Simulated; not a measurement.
# V, PBE: a self-consistent calculation at fixed positions

Program: an electronic-structure code (development build), plane waves with its own PAW datasets. The cell is a known structure type with other elements put in, then strained and with its atoms displaced. It was generated, and needn't be a real material.

## Input

Lengths are in Å, energies in eV and positions fractional. Keys for the starting density, mixing and convergence are left out.

```yaml
crystal:
  lattice:
    - [-1.411912, 1.425583, 1.44213]
    - [1.421795, -1.394818, 1.421248]
    - [1.412732, 1.395638, -1.411365]
  atoms:
    - { symbol: V, position: [0.030313, 0.033632, 0.997914] }
kpoints:
  mp_grid: { grid: [9, 9, 9], shift: [0.0, 0.5, 0.0] }
magnetization:
  spin_polarized: false
scf:
  occupations: { method: fermi_dirac }
  lower_state_search: "off"
hamiltonian:
  pseudopotentials: { kind: paw }
  xc: pbe
basis:
  ecutwfc: 420
```

## Result

- Free energy: -2912.2152 eV per cell, -2912.2152 eV per atom (its zero depends on the PAW datasets)
- Energy extrapolated to zero smearing: -2912.1914 eV per cell
- Valence electrons: 13
- k-points at the start of the run: 365
- Spin: not polarised

Electrons near each atom are the smooth valence density's integral over a sphere (radii in Å: V 1.40). The spheres may overlap, only waves up to 11 Å⁻¹ are summed, and the values aren't ionic charges.

| Atom | Electrons |
|---|---|
| V 1 | 13.04 |

Long-wave Fourier components of the smooth valence density, as its integral over the cell times exp(-iG·r), in electrons:

| h k l | d, Å | Re | Im |
|---|---|---|---|
| 1 0 0 | 2.031 | 5.68 | -1.10 |
| 0 1 0 | 2.021 | 5.62 | -1.20 |
| 1 0 -1 | 2.007 | 5.59 | -1.15 |
| 0 0 1 | 2.000 | 5.68 | 0.07 |
| 1 -1 0 | 1.999 | 5.67 | 0.12 |
| 0 1 -1 | 1.988 | 5.49 | -1.25 |
| 1 1 -1 | 1.431 | 3.12 | -1.37 |
| 1 -1 -1 | 1.417 | 3.34 | 0.03 |
| 1 -1 1 | 1.410 | 3.31 | 0.11 |
| 1 1 0 | 1.175 | 1.96 | -0.83 |
| 2 0 -1 | 1.170 | 1.93 | -0.80 |
| 1 0 1 | 1.165 | 2.04 | -0.36 |
| 0 1 1 | 1.165 | 2.02 | -0.41 |
| 2 -1 0 | 1.162 | 2.02 | -0.35 |

This state isn't known to be the ground state.
